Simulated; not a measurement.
# FeO3La, LDA +U: a self-consistent calculation at fixed positions

Program: an electronic-structure code (development build), plane waves with its own PAW datasets. The cell is a known structure type with other elements put in, at an estimated volume. It was generated, and needn't be a real material.

## Input

Lengths are in Å, energies in eV and positions fractional. Keys for the starting density, mixing and convergence are left out.

```yaml
crystal:
  lattice:
    - [4.03937554, 0.0, 0.0]
    - [0.0, 4.03937554, 0.0]
    - [0.0, 0.0, 4.03937554]
  atoms:
    - { symbol: Fe, position: [0.0, 0.0, 0.0], spin: 5.0 }
    - { symbol: O, position: [0.5, 0.0, 0.0] }
    - { symbol: O, position: [0.0, 0.5, 0.0] }
    - { symbol: O, position: [0.0, 0.0, 0.5] }
    - { symbol: La, position: [0.5, 0.5, 0.5] }
kpoints:
  mp_grid: { grid: [5, 5, 5], shift: [0.0, 0.0, 0.0] }
magnetization:
  spin_polarized: true
scf:
  occupations: { method: fermi_dirac }
hamiltonian:
  pseudopotentials: { kind: paw }
  xc: lda
  hubbard:
    projectors: all-electron-ortho-atomic
    sites: [{ species: Fe, l: d, u_eff: 5.6 }]
basis:
  ecutwfc: 420
```

## Result

- Free energy: -12162.9693 eV per cell, -2432.5939 eV per atom (its zero depends on the PAW datasets)
- Energy extrapolated to zero smearing: -12162.9683 eV per cell
- Valence electrons: 45
- k-points at the start of the run: 10
- Spin: collinear
- Total spin moment of the cell: about 5.0 μB

Electrons near each atom are the smooth valence density's integral over a sphere (radii in Å: Fe 1.40, O 0.95, La 1.40). The spheres may overlap, only waves up to 11 Å⁻¹ are summed, and the values aren't ionic charges. The spin moments are the program's own, from other spheres that don't overlap.

| Atom | Electrons | Spin moment, μB |
|---|---|---|
| Fe 1 | 15.83 | 4.00 |
| O 2 | 5.64 | 0.20 |
| O 3 | 5.64 | 0.20 |
| O 4 | 5.64 | 0.20 |
| La 5 | 8.01 | 0.00 |

Eigenvalues of the Hubbard occupation matrices (spin up; spin down):

- Fe 1 3d: 0.99 0.99 1.00 1.00 1.00; 0.10 0.10 0.10 0.24 0.24

Long-wave Fourier components of the smooth valence density, as its integral over the cell times exp(-iG·r), in electrons:

| h k l | d, Å | Re | Im |
|---|---|---|---|
| 0 0 1 | 4.039 | 12.0 | 0.00 |
| 0 1 0 | 4.039 | 12.0 | 0.00 |
| 1 0 0 | 4.039 | 12.0 | 0.00 |
| 0 1 1 | 2.856 | 10.1 | 0.00 |
| 0 1 -1 | 2.856 | 10.1 | 0.00 |
| 1 0 1 | 2.856 | 10.1 | 0.00 |
| 1 0 -1 | 2.856 | 10.1 | 0.00 |
| 1 1 0 | 2.856 | 10.1 | 0.00 |
| 1 -1 0 | 2.856 | 10.1 | 0.00 |
| 1 1 1 | 2.332 | -3.82 | 0.00 |
| 1 1 -1 | 2.332 | -3.82 | 0.00 |
| 1 -1 1 | 2.332 | -3.82 | 0.00 |
| 1 -1 -1 | 2.332 | -3.82 | 0.00 |
| 0 0 2 | 2.020 | 18.9 | 0.00 |

This state isn't known to be the ground state.
